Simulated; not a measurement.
# Ba4Mg8Li8Si8, a composed functional: a self-consistent calculation at fixed positions

Program: an electronic-structure code (development build), plane waves with its own PAW datasets. The cell is strained, with displaced atoms. It was generated, and needn't be a real material.

## Input

Lengths are in Å, energies in eV and positions fractional. Keys for the starting density, mixing and convergence are left out.

```yaml
crystal:
  lattice:
    - [6.867592, 4.014508, 0.044483]
    - [-4.536445, 7.956357, -0.045827]
    - [-2.214788, 1.306718, 8.801355]
  atoms:
    - { symbol: Ba, position: [0.983791, 0.036231, 0.0097] }
    - { symbol: Ba, position: [7.1e-05, 0.460513, 0.007864] }
    - { symbol: Ba, position: [0.524074, 0.736551, 0.000586] }
    - { symbol: Ba, position: [0.466717, 0.240309, 0.990301] }
    - { symbol: Mg, position: [0.435897, 0.869547, 0.630322] }
    - { symbol: Mg, position: [0.387972, 0.381561, 0.533902] }
    - { symbol: Mg, position: [0.939889, 0.138077, 0.557493] }
    - { symbol: Mg, position: [0.914357, 0.580791, 0.622219] }
    - { symbol: Mg, position: [0.105335, 0.410914, 0.448917] }
    - { symbol: Mg, position: [0.05486, 0.873132, 0.410707] }
    - { symbol: Mg, position: [0.601339, 0.676849, 0.3581] }
    - { symbol: Mg, position: [0.585461, 0.158087, 0.373881] }
    - { symbol: Li, position: [0.25005, 0.679552, 0.290684] }
    - { symbol: Li, position: [0.277569, 0.228516, 0.250737] }
    - { symbol: Li, position: [0.689821, 0.916086, 0.285639] }
    - { symbol: Li, position: [0.717157, 0.411817, 0.282989] }
    - { symbol: Li, position: [0.300951, 0.570051, 0.725862] }
    - { symbol: Li, position: [0.267514, 0.091458, 0.696207] }
    - { symbol: Li, position: [0.74179, 0.815933, 0.713135] }
    - { symbol: Li, position: [0.809935, 0.333997, 0.728576] }
    - { symbol: Si, position: [0.397429, 0.417961, 0.290388] }
    - { symbol: Si, position: [0.35509, 0.90751, 0.26116] }
    - { symbol: Si, position: [0.876751, 0.17934, 0.322658] }
    - { symbol: Si, position: [0.873241, 0.66758, 0.262454] }
    - { symbol: Si, position: [0.129296, 0.296348, 0.711202] }
    - { symbol: Si, position: [0.117183, 0.78024, 0.721995] }
    - { symbol: Si, position: [0.59254, 0.081783, 0.725867] }
    - { symbol: Si, position: [0.588564, 0.556724, 0.689785] }
kpoints:
  mp_grid: { grid: [3, 2, 2], shift: [0.0, 0.0, 0.0] }
magnetization:
  spin_polarized: false
scf:
  occupations: { method: gaussian, width: 0.0251 }
  lower_state_search: "off"
hamiltonian:
  pseudopotentials: { kind: paw }
  xc:
    exchange: { pbe: { weight: 1.0, kappa: 1.206, mu: 0.1023 } }
    correlation: { pbe: { weight: 1.0, beta: 0.0708 } }
basis:
  ecutwfc: 420
```

## Result

- Free energy: -45113.6812 eV per cell, -1611.2029 eV per atom (its zero depends on the PAW datasets)
- Energy extrapolated to zero smearing: -45113.6793 eV per cell
- Valence electrons: 176
- k-points at the start of the run: 8
- Spin: not polarised

Electrons near each atom are the smooth valence density's integral over a sphere (radii in Å: Ba 1.40, Mg 1.40, Li 1.40, Si 1.40). The spheres may overlap, only waves up to 11 Å⁻¹ are summed, and the values aren't ionic charges.

| Atom | Electrons |
|---|---|
| Ba 1 | 7.34 |
| Ba 2 | 7.35 |
| Ba 3 | 7.37 |
| Ba 4 | 7.37 |
| Mg 5 | 8.95 |
| Mg 6 | 9.30 |
| Mg 7 | 9.27 |
| Mg 8 | 8.97 |
| Mg 9 | 9.16 |
| Mg 10 | 8.86 |
| Mg 11 | 9.09 |
| Mg 12 | 9.07 |
| Li 13 | 2.91 |
| Li 14 | 3.04 |
| Li 15 | 2.82 |
| Li 16 | 2.93 |
| Li 17 | 2.94 |
| Li 18 | 2.99 |
| Li 19 | 2.70 |
| Li 20 | 2.82 |
| Si 21 | 3.45 |
| Si 22 | 3.11 |
| Si 23 | 3.41 |
| Si 24 | 3.14 |
| Si 25 | 3.37 |
| Si 26 | 3.06 |
| Si 27 | 3.07 |
| Si 28 | 3.12 |

Long-wave Fourier components of the smooth valence density, as its integral over the cell times exp(-iG·r), in electrons:

| h k l | d, Å | Re | Im |
|---|---|---|---|
| 0 1 0 | 8.886 | -5.40 | -4.67 |
| 0 0 1 | 8.819 | -37.1 | -3.75 |
| 1 0 0 | 7.879 | -1.44 | -0.97 |
| 0 1 1 | 7.190 | 3.66 | -0.21 |
| 1 0 -1 | 6.325 | -8.67 | -2.39 |
| 1 1 0 | 6.027 | -8.09 | -2.06 |
| 1 -1 0 | 5.771 | 2.35 | 8.70 |
| 0 1 -1 | 5.616 | 4.38 | 2.98 |
| 1 -1 -1 | 5.527 | 1.56 | 4.41 |
| 1 0 1 | 5.511 | 0.00 | 7.57 |
| 1 1 1 | 5.119 | 7.00 | -11.5 |
| 1 1 -1 | 4.845 | -7.95 | 0.24 |
| 0 2 0 | 4.443 | -6.58 | 1.79 |
| 0 2 1 | 4.421 | -0.94 | 0.63 |

This state isn't known to be the ground state.
